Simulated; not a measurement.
# Ge2BaAl2, r2SCAN: a self-consistent calculation at fixed positions

Program: an electronic-structure code (development build), plane waves with its own PAW datasets. The cell is a known structure type with other elements put in, at an estimated volume, with no exact symmetry. It was generated, and needn't be a real material.

## Input

Lengths are in Å, energies in eV and positions fractional. Keys for the starting density, mixing and convergence are left out.

```yaml
crystal:
  lattice:
    - [-0.05152551, 4.06042533, -0.02943791]
    - [4.16923859, -0.05152551, -0.00604837]
    - [2.06857859, 2.05176611, -6.53743976]
  atoms:
    - { symbol: Ge, position: [0.317286, 0.3408, 0.239358] }
    - { symbol: Ge, position: [0.598541, 0.619763, 0.761216] }
    - { symbol: Ba, position: [0.993567, 0.991566, 0.999894] }
    - { symbol: Al, position: [0.801324, 0.283474, 0.473203] }
    - { symbol: Al, position: [0.243011, 0.769526, 0.471925] }
kpoints:
  mp_grid: { grid: [5, 5, 3], shift: [0.0, 0.0, 0.0] }
magnetization:
  spin_polarized: false
scf:
  occupations: { method: fermi_dirac }
  lower_state_search: "off"
hamiltonian:
  pseudopotentials: { kind: paw }
  xc: r2scan
basis:
  ecutwfc: 500
```

## Result

- Free energy: -15652.1535 eV per cell, -3130.4307 eV per atom (its zero depends on the PAW datasets)
- Energy extrapolated to zero smearing: -15652.1341 eV per cell
- Valence electrons: 44
- k-points at the start of the run: 38
- Spin: not polarised

Electrons near each atom are the smooth valence density's integral over a sphere (radii in Å: Ge 1.40, Ba 1.40, Al 1.40). The spheres may overlap, only waves up to 11 Å⁻¹ are summed, and the values aren't ionic charges.

| Atom | Electrons |
|---|---|
| Ge 1 | 13.29 |
| Ge 2 | 12.95 |
| Ba 3 | 7.44 |
| Al 4 | 2.17 |
| Al 5 | 2.09 |

Long-wave Fourier components of the smooth valence density, as the integral over the cell of the density times exp(-iG·r), in electrons:

| h k l | d, Å | Re | Im |
|---|---|---|---|
| 0 0 1 | 6.519 | 5.21 | -0.72 |
| 0 1 1 | 3.974 | -12.8 | -1.92 |
| 0 1 0 | 3.967 | -9.16 | -1.51 |
| 1 0 1 | 3.892 | -12.9 | -4.51 |
| 1 0 0 | 3.860 | -8.13 | -3.55 |
| 0 0 2 | 3.260 | -15.1 | 0.52 |
| 0 1 2 | 3.013 | 13.6 | 1.48 |
| 0 1 -1 | 3.003 | 17.4 | 1.90 |
| 1 0 2 | 2.988 | 13.4 | 2.85 |
| 1 -1 0 | 2.945 | 21.5 | 2.65 |
| 1 0 -1 | 2.945 | 16.6 | 3.90 |
| 1 1 1 | 2.872 | 19.3 | 7.35 |
| 1 -1 1 | 2.692 | 4.59 | 0.22 |
| 1 -1 -1 | 2.676 | 4.20 | 0.08 |

This state isn't known to be the ground state.
